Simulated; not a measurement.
# Te4In8Ag5, r2SCAN: a self-consistent calculation at fixed positions

Program: an electronic-structure code (development build), plane waves with its own PAW datasets. The system is an isolated atom, molecule or cluster in a periodic box.

## Input

Lengths are in Å, energies in eV and positions fractional. Keys for the starting density, mixing and convergence are left out.

```yaml
crystal:
  lattice:
    - [15.116436, 0.0, 0.0]
    - [0.0, 15.116436, 0.0]
    - [0.0, 0.0, 15.116436]
  atoms:
    - { symbol: Te, position: [0.392344448, 0.392344448, 0.605538068] }
    - { symbol: In, position: [0.284688896, 0.284688896, 0.5] }
    - { symbol: In, position: [0.5, 0.284688896, 0.288923863] }
    - { symbol: Ag, position: [0.284688896, 0.5, 0.288923863] }
    - { symbol: Ag, position: [0.5, 0.284688896, 0.711076137] }
    - { symbol: Te, position: [0.607655552, 0.392344448, 0.394461932] }
    - { symbol: In, position: [0.715311104, 0.284688896, 0.5] }
    - { symbol: Ag, position: [0.715311104, 0.5, 0.288923863] }
    - { symbol: In, position: [0.284688896, 0.5, 0.711076137] }
    - { symbol: Te, position: [0.392344448, 0.607655552, 0.394461932] }
    - { symbol: In, position: [0.284688896, 0.715311104, 0.5] }
    - { symbol: In, position: [0.5, 0.715311104, 0.288923863] }
    - { symbol: Te, position: [0.607655552, 0.607655552, 0.605538068] }
    - { symbol: In, position: [0.715311104, 0.5, 0.711076137] }
    - { symbol: Ag, position: [0.5, 0.715311104, 0.711076137] }
    - { symbol: In, position: [0.715311104, 0.715311104, 0.5] }
    - { symbol: Ag, position: [0.5, 0.5, 0.5] }
kpoints:
  mp_grid: { grid: [1, 1, 1], shift: [0.0, 0.0, 0.0] }
magnetization:
  spin_polarized: true
scf:
  occupations: { method: fermi_dirac }
hamiltonian:
  pseudopotentials: { kind: paw }
  xc: r2scan
basis:
  ecutwfc: 500
```

## Result

- Free energy: -110879.2645 eV per cell, -6522.3097 eV per atom (its zero depends on the PAW datasets)
- Energy extrapolated to zero smearing: -110879.1161 eV per cell
- Valence electrons: 263
- k-points at the start of the run: 1
- Spin: collinear

Electrons near each atom are the smooth valence density's integral over a sphere (radii in Å: Te 1.40, In 1.40, Ag 1.40). The spheres may overlap, only waves up to 11 Å⁻¹ are summed, and the values aren't ionic charges. The spin moments are the program's own, from other spheres that don't overlap.

| Atom | Electrons | Spin moment, μB |
|---|---|---|
| Te 1 | 14.20 | 0.04 |
| In 2 | 11.29 | 0.01 |
| In 3 | 11.29 | 0.01 |
| Ag 4 | 17.88 | 0.13 |
| Ag 5 | 17.88 | 0.13 |
| Te 6 | 14.20 | 0.04 |
| In 7 | 11.29 | 0.01 |
| Ag 8 | 17.88 | 0.13 |
| In 9 | 11.29 | 0.01 |
| Te 10 | 14.20 | 0.04 |
| In 11 | 11.29 | 0.01 |
| In 12 | 11.29 | 0.01 |
| Te 13 | 14.20 | 0.04 |
| In 14 | 11.29 | 0.01 |
| Ag 15 | 17.88 | 0.13 |
| In 16 | 11.29 | 0.01 |
| Ag 17 | 18.02 | 0.00 |

Long-wave Fourier components of the smooth valence density, as its integral over the cell times exp(-iG·r), in electrons:

| h k l | d, Å | Re | Im |
|---|---|---|---|
| 0 0 1 | 15.116 | -149 | 0.00 |
| 0 1 0 | 15.116 | -154 | 0.00 |
| 1 0 0 | 15.116 | -154 | 0.00 |
| 0 1 1 | 10.689 | 84.5 | 9.38 |
| 0 1 -1 | 10.689 | 84.5 | -9.38 |
| 1 0 1 | 10.689 | 84.5 | -9.38 |
| 1 0 -1 | 10.689 | 84.5 | 9.38 |
| 1 1 0 | 10.689 | 84.3 | 0.00 |
| 1 -1 0 | 10.689 | 84.3 | 0.00 |
| 1 1 1 | 8.727 | -55.2 | -14.0 |
| 1 1 -1 | 8.727 | -55.2 | 14.0 |
| 1 -1 1 | 8.727 | -55.2 | 14.0 |
| 1 -1 -1 | 8.727 | -55.2 | -14.0 |
| 0 0 2 | 7.558 | -25.5 | 0.00 |

This state isn't known to be the ground state.
